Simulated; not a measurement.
# Tb2B4, PBE: a self-consistent calculation at fixed positions

Program: an electronic-structure code (development build), plane waves with its own PAW datasets. The cell is a known structure type with other elements put in, at an estimated volume. It was generated, and needn't be a real material.

## Input

Lengths are in Å, energies in eV and positions fractional. Keys for the starting density, mixing and convergence are left out.

```yaml
crystal:
  lattice:
    - [0.0, 5.61537777, 0.0]
    - [3.24204017, 0.0, 0.0]
    - [0.0, 0.0, 4.01831101]
  atoms:
    - { symbol: Tb, position: [0.0, 0.0, 0.0] }
    - { symbol: Tb, position: [0.5, 0.5, 0.0] }
    - { symbol: B, position: [0.33335, 0.99995, 0.5] }
    - { symbol: B, position: [0.83335, 0.49995, 0.5] }
    - { symbol: B, position: [0.16665, 0.49995, 0.5] }
    - { symbol: B, position: [0.66665, 0.99995, 0.5] }
kpoints:
  mp_grid: { grid: [3, 6, 5], shift: [0.5, 0.0, 0.5] }
magnetization:
  spin_polarized: true
scf:
  occupations: { method: fermi_dirac }
hamiltonian:
  pseudopotentials: { kind: paw }
  xc: pbe
basis:
  ecutwfc: 420
```

## Result

- Free energy: -20514.4666 eV per cell, -3419.0778 eV per atom (its zero depends on the PAW datasets)
- Energy extrapolated to zero smearing: -20514.3183 eV per cell
- Valence electrons: 50
- k-points at the start of the run: 24
- Spin: collinear
- Total spin moment of the cell: about 12.4 μB

Electrons near each atom are the smooth valence density's integral over a sphere (radii in Å: Tb 1.40, B 1.15). The spheres may overlap, only waves up to 11 Å⁻¹ are summed, and the values aren't ionic charges. The spin moments are the program's own, from other spheres that don't overlap.

| Atom | Electrons | Spin moment, μB |
|---|---|---|
| Tb 1 | 16.94 | 6.05 |
| Tb 2 | 16.94 | 6.05 |
| B 3 | 2.98 | 0.00 |
| B 4 | 2.98 | 0.00 |
| B 5 | 2.98 | 0.00 |
| B 6 | 2.98 | 0.00 |

Long-wave Fourier components of the smooth valence density, as its integral over the cell times exp(-iG·r), in electrons:

| h k l | d, Å | Re | Im |
|---|---|---|---|
| 0 0 1 | 4.018 | 19.9 | 0.00 |
| 1 1 0 | 2.808 | 19.2 | 0.00 |
| 1 -1 0 | 2.808 | 19.2 | 0.00 |
| 2 0 0 | 2.808 | 19.2 | 0.00 |
| 1 1 1 | 2.301 | 19.5 | 0.00 |
| 1 1 -1 | 2.301 | 19.5 | 0.00 |
| 1 -1 1 | 2.301 | 19.5 | 0.00 |
| 1 -1 -1 | 2.301 | 19.5 | 0.00 |
| 2 0 1 | 2.301 | 19.5 | 0.00 |
| 2 0 -1 | 2.301 | 19.5 | 0.00 |
| 0 0 2 | 2.009 | 17.0 | 0.00 |
| 1 1 2 | 1.634 | 10.7 | 0.00 |
| 1 1 -2 | 1.634 | 10.7 | 0.00 |
| 1 -1 2 | 1.634 | 10.7 | 0.00 |

This state isn't known to be the ground state. An open f shell has many self-consistent states, and a run often ends in a higher one.
